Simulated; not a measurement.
# IrCsKF6, PBE with spin-orbit coupling: a self-consistent calculation at fixed positions

Program: an electronic-structure code (development build), plane waves with its own PAW datasets. The cell is a crystal's, with a point defect. It was generated, and needn't be a real material.

## Input

Lengths are in Å, energies in eV and positions fractional. Keys for the starting density, mixing and convergence are left out.

```yaml
crystal:
  lattice:
    - [6.069962, 0.058579, -0.103458]
    - [-2.98425, 5.450569, 0.115885]
    - [-0.083011, 0.059439, 4.982473]
  atoms:
    - { symbol: Ir, position: [0.985974, 0.973406, 0.512348] }
    - { symbol: Cs, position: [0.67713, 0.328016, 0.173146] }
    - { symbol: K, position: [0.311013, 0.643348, 0.783122] }
    - { symbol: F, position: [0.174772, 0.298248, 0.275302] }
    - { symbol: F, position: [0.694545, 0.847626, 0.267162] }
    - { symbol: F, position: [0.169288, 0.859388, 0.301311] }
    - { symbol: F, position: [0.284706, 0.146853, 0.700587] }
    - { symbol: F, position: [0.864303, 0.69709, 0.705967] }
    - { symbol: F, position: [0.854396, 0.147469, 0.735464] }
kpoints:
  mp_grid: { grid: [4, 4, 4], shift: [0.5, 0.5, 0.5] }
magnetization:
  noncollinear: true
  spin_orbit: true
scf:
  occupations: { method: fermi_dirac }
hamiltonian:
  pseudopotentials: { kind: paw_fr }
  xc: pbe
total_charge: -1
basis:
  ecutwfc: 420
```

## Result

- Free energy: -24026.6477 eV per cell, -2669.6275 eV per atom (its zero depends on the PAW datasets)
- Energy extrapolated to zero smearing: -24026.6477 eV per cell
- Valence electrons: 78
- k-points at the start of the run: 32
- Spin: spinor wavefunctions, with every site's spin moment under 0.01 μB

Electrons near each atom are the smooth valence density's integral over a sphere (radii in Å: Ir 1.40, Cs 1.40, K 1.40, F 0.96). The spheres may overlap, only waves up to 11 Å⁻¹ are summed, and the values aren't ionic charges.

| Atom | Electrons |
|---|---|
| Ir 1 | 17.07 |
| Cs 2 | 6.73 |
| K 3 | 7.80 |
| F 4 | 6.70 |
| F 5 | 6.75 |
| F 6 | 6.75 |
| F 7 | 6.80 |
| F 8 | 6.87 |
| F 9 | 6.73 |

Long-wave Fourier components of the smooth valence density, as its integral over the cell times exp(-iG·r), in electrons:

| h k l | d, Å | Re | Im |
|---|---|---|---|
| 0 1 0 | 5.478 | 18.4 | 2.29 |
| 1 0 0 | 5.352 | 19.5 | -1.57 |
| 1 -1 0 | 5.264 | 18.7 | -0.28 |
| 0 0 1 | 4.979 | -17.6 | 2.41 |
| 0 1 1 | 3.730 | -15.8 | -4.51 |
| 1 -1 -1 | 3.694 | -14.9 | 3.61 |
| 1 0 -1 | 3.679 | -15.3 | -1.54 |
| 0 1 -1 | 3.641 | -14.8 | -2.40 |
| 1 0 1 | 3.613 | -14.4 | 4.77 |
| 1 -1 1 | 3.545 | -15.3 | 2.75 |
| 1 1 0 | 3.156 | 8.11 | 3.23 |
| 1 -2 0 | 3.102 | 8.31 | -1.39 |
| 2 -1 0 | 3.033 | 7.80 | -2.36 |
| 0 2 0 | 2.739 | -7.97 | 0.26 |

This state isn't known to be the ground state.
